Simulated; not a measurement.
# ScSe3Mn, BLYP: a self-consistent calculation at fixed positions

Program: an electronic-structure code (development build), plane waves with its own PAW datasets. The cell is a known structure type with other elements put in, at an estimated volume. It was generated, and needn't be a real material.

## Input

Lengths are in Å, energies in eV and positions fractional. Keys for the starting density, mixing and convergence are left out.

```yaml
crystal:
  lattice:
    - [4.91172, 0.0, 0.0]
    - [0.0, 4.91172, 0.0]
    - [0.0, 0.0, 4.91172]
  atoms:
    - { symbol: Sc, position: [0.0, 0.0, 0.0] }
    - { symbol: Se, position: [0.0, 0.5, 0.5] }
    - { symbol: Se, position: [0.5, 0.0, 0.5] }
    - { symbol: Se, position: [0.5, 0.5, 0.0] }
    - { symbol: Mn, position: [0.5, 0.5, 0.5] }
kpoints:
  mp_grid: { grid: [4, 4, 4], shift: [0.5, 0.5, 0.5] }
magnetization:
  spin_polarized: false
scf:
  occupations: { method: fermi_dirac }
  lower_state_search: "off"
hamiltonian:
  pseudopotentials: { kind: paw }
  xc: blyp
basis:
  ecutwfc: 420
```

## Result

- Free energy: -22489.1785 eV per cell, -4497.8357 eV per atom (its zero depends on the PAW datasets)
- Energy extrapolated to zero smearing: -22489.0216 eV per cell
- Valence electrons: 74
- k-points at the start of the run: 4
- Spin: not polarised

Electrons near each atom are the smooth valence density's integral over a sphere (radii in Å: Sc 1.40, Se 1.40, Mn 1.40). The spheres may overlap, only waves up to 11 Å⁻¹ are summed, and the values aren't ionic charges.

| Atom | Electrons |
|---|---|
| Sc 1 | 9.09 |
| Se 2 | 14.98 |
| Se 3 | 14.98 |
| Se 4 | 14.98 |
| Mn 5 | 14.69 |

Long-wave Fourier components of the smooth valence density, as its integral over the cell times exp(-iG·r), in electrons:

| h k l | d, Å | Re | Im |
|---|---|---|---|
| 0 0 1 | 4.912 | -18.1 | 0.00 |
| 0 1 0 | 4.912 | -18.1 | 0.00 |
| 1 0 0 | 4.912 | -18.1 | 0.00 |
| 0 1 1 | 3.473 | 6.24 | 0.00 |
| 0 1 -1 | 3.473 | 6.24 | 0.00 |
| 1 0 1 | 3.473 | 6.24 | 0.00 |
| 1 0 -1 | 3.473 | 6.24 | 0.00 |
| 1 1 0 | 3.473 | 6.24 | 0.00 |
| 1 -1 0 | 3.473 | 6.24 | 0.00 |
| 1 1 1 | 2.836 | 27.4 | 0.00 |
| 1 1 -1 | 2.836 | 27.4 | 0.00 |
| 1 -1 1 | 2.836 | 27.4 | 0.00 |
| 1 -1 -1 | 2.836 | 27.4 | 0.00 |
| 0 0 2 | 2.456 | 42.4 | 0.00 |

This state isn't known to be the ground state.
